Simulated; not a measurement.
# O3PbTi, a composed functional: a self-consistent calculation at fixed positions

Program: an electronic-structure code (development build), plane waves with its own PAW datasets. The cell matches entry 1521255 of the Crystallography Open Database, at 1.000 times its volume per atom.

## Input

Lengths are in Å, energies in eV and positions fractional. Keys for the starting density, mixing and convergence are left out.

```yaml
crystal:
  lattice:
    - [3.9039, 0.0, 0.0]
    - [0.0, 3.9039, 0.0]
    - [0.0, 0.0, 4.1348]
  atoms:
    - { symbol: O, position: [0.5, 0.0, 0.613], spin: 0.0 }
    - { symbol: O, position: [0.0, 0.5, 0.613], spin: 0.0 }
    - { symbol: O, position: [0.5, 0.5, 0.1339], spin: 0.0 }
    - { symbol: Pb, position: [0.0, 0.0, 0.0], spin: 0.0 }
    - { symbol: Ti, position: [0.5, 0.5, 0.5281], spin: 1.0 }
kpoints:
  mp_grid: { grid: [3, 3, 3], shift: [0, 0, 0] }
magnetization:
  spin_polarized: true
scf:
  occupations: { method: fermi_dirac }
hamiltonian:
  pseudopotentials: { kind: paw }
  xc:
    exchange: pbe
    correlation: pbe
    exx: { coeff: 0.437, omega: 0.257 }
basis:
  ecutwfc: 420
```

## Result

The hybrid ran on the mesh above. Its free energy and density were then corrected to a 5×5×4 mesh, by adding the change that a PBE run showed between the two meshes.

- Free energy: -16116.8368 eV per cell, -3223.3674 eV per atom (its zero depends on the PAW datasets)
- Valence electrons: 44
- k-points at the start of the run: 6
- Spin: collinear, with every site's spin moment under 0.01 μB

Electrons near each atom are the smooth valence density's integral over a sphere (radii in Å: O 0.95, Pb 1.40, Ti 1.40). The spheres may overlap, only waves up to 11 Å⁻¹ are summed, and the values aren't ionic charges.

| Atom | Electrons |
|---|---|
| O 1 | 5.79 |
| O 2 | 5.79 |
| O 3 | 5.88 |
| Pb 4 | 11.78 |
| Ti 5 | 12.41 |

Long-wave Fourier components of the smooth valence density, as its integral over the cell times exp(-iG·r), in electrons:

| h k l | d, Å | Re | Im |
|---|---|---|---|
| 0 0 1 | 4.135 | -3.48 | 4.41 |
| 0 1 0 | 3.904 | -4.28 | 0.00 |
| 1 0 0 | 3.904 | -4.28 | 0.00 |
| 0 1 1 | 2.839 | 10.8 | 2.06 |
| 0 1 -1 | 2.839 | 10.8 | -2.06 |
| 1 0 1 | 2.839 | 10.8 | 2.06 |
| 1 0 -1 | 2.839 | 10.8 | -2.06 |
| 1 1 0 | 2.760 | 9.12 | 0.00 |
| 1 -1 0 | 2.760 | 9.12 | 0.00 |
| 1 1 1 | 2.296 | 7.86 | -6.56 |
| 1 1 -1 | 2.296 | 7.86 | 6.56 |
| 1 -1 1 | 2.296 | 7.86 | -6.56 |
| 1 -1 -1 | 2.296 | 7.86 | 6.56 |
| 0 0 2 | 2.067 | 9.71 | -11.3 |

This state isn't known to be the ground state.
